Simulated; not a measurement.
# Mn2Ge2La, a composed functional: a self-consistent calculation at fixed positions

Program: an electronic-structure code (development build), plane waves with its own PAW datasets. The cell is a slab in vacuum. It was generated, and needn't be a real material.

## Input

Lengths are in Å, energies in eV and positions fractional. Keys for the starting density, mixing and convergence are left out.

```yaml
crystal:
  lattice:
    - [6.127348, 0.0, 0.0]
    - [1.399468, -3.89578, 0.0]
    - [0.0, 0.0, 20.46701747]
  atoms:
    - { symbol: Mn, position: [0.602441, 0.142401, 0.48252973] }
    - { symbol: Mn, position: [0.711373, 0.711596, 0.58469767] }
    - { symbol: Ge, position: [0.234933, 0.455621, 0.41530233] }
    - { symbol: Ge, position: [0.856641, 0.586557, 0.44457924] }
    - { symbol: La, position: [0.182039, 0.923291, 0.52685642] }
kpoints:
  mp_grid: { grid: [3, 5, 1], shift: [0.0, 0.0, 0.0] }
magnetization:
  spin_polarized: false
scf:
  occupations: { method: fermi_dirac, width: 0.0548 }
  lower_state_search: "off"
hamiltonian:
  pseudopotentials: { kind: paw }
  xc: { exchange: slater, correlation: pbe }
efield:
  axis: 3
  dipole_correction: true
basis:
  ecutwfc: 420
```

## Result

- Free energy: -21990.7841 eV per cell, -4398.1568 eV per atom (its zero depends on the PAW datasets)
- Energy extrapolated to zero smearing: -21990.7028 eV per cell
- Valence electrons: 69
- k-points at the start of the run: 8
- Spin: not polarised

Electrons near each atom are the smooth valence density's integral over a sphere (radii in Å: Mn 1.40, Ge 1.40, La 1.40). The spheres may overlap, only waves up to 11 Å⁻¹ are summed, and the values aren't ionic charges.

| Atom | Electrons |
|---|---|
| Mn 1 | 14.19 |
| Mn 2 | 13.89 |
| Ge 3 | 12.90 |
| Ge 4 | 12.94 |
| La 5 | 8.16 |

Long-wave Fourier components of the smooth valence density, as the integral over the cell of the density times exp(-iG·r), in electrons:

| h k l | d, Å | Re | Im |
|---|---|---|---|
| 0 0 1 | 20.467 | -63.1 | -4.10 |
| 0 0 2 | 10.233 | 47.4 | 7.69 |
| 0 0 3 | 6.822 | -26.7 | -10.3 |
| 1 0 0 | 5.767 | -1.82 | 11.2 |
| 1 0 1 | 5.551 | -5.37 | -13.7 |
| 1 0 -1 | 5.551 | 9.38 | -7.45 |
| 0 0 4 | 5.117 | 6.69 | 11.9 |
| 1 0 2 | 5.024 | 8.98 | 14.2 |
| 1 0 -2 | 5.024 | -14.1 | 3.64 |
| 1 0 3 | 4.404 | -7.14 | -12.2 |
| 1 0 -3 | 4.404 | 13.9 | -0.66 |
| 0 0 5 | 4.093 | 7.99 | -12.2 |
| 1 1 0 | 3.897 | -20.6 | 9.35 |
| 0 1 0 | 3.896 | -10.2 | 7.47 |

This state isn't known to be the ground state. Spin polarisation was switched off, and a magnetic state may lie much lower.
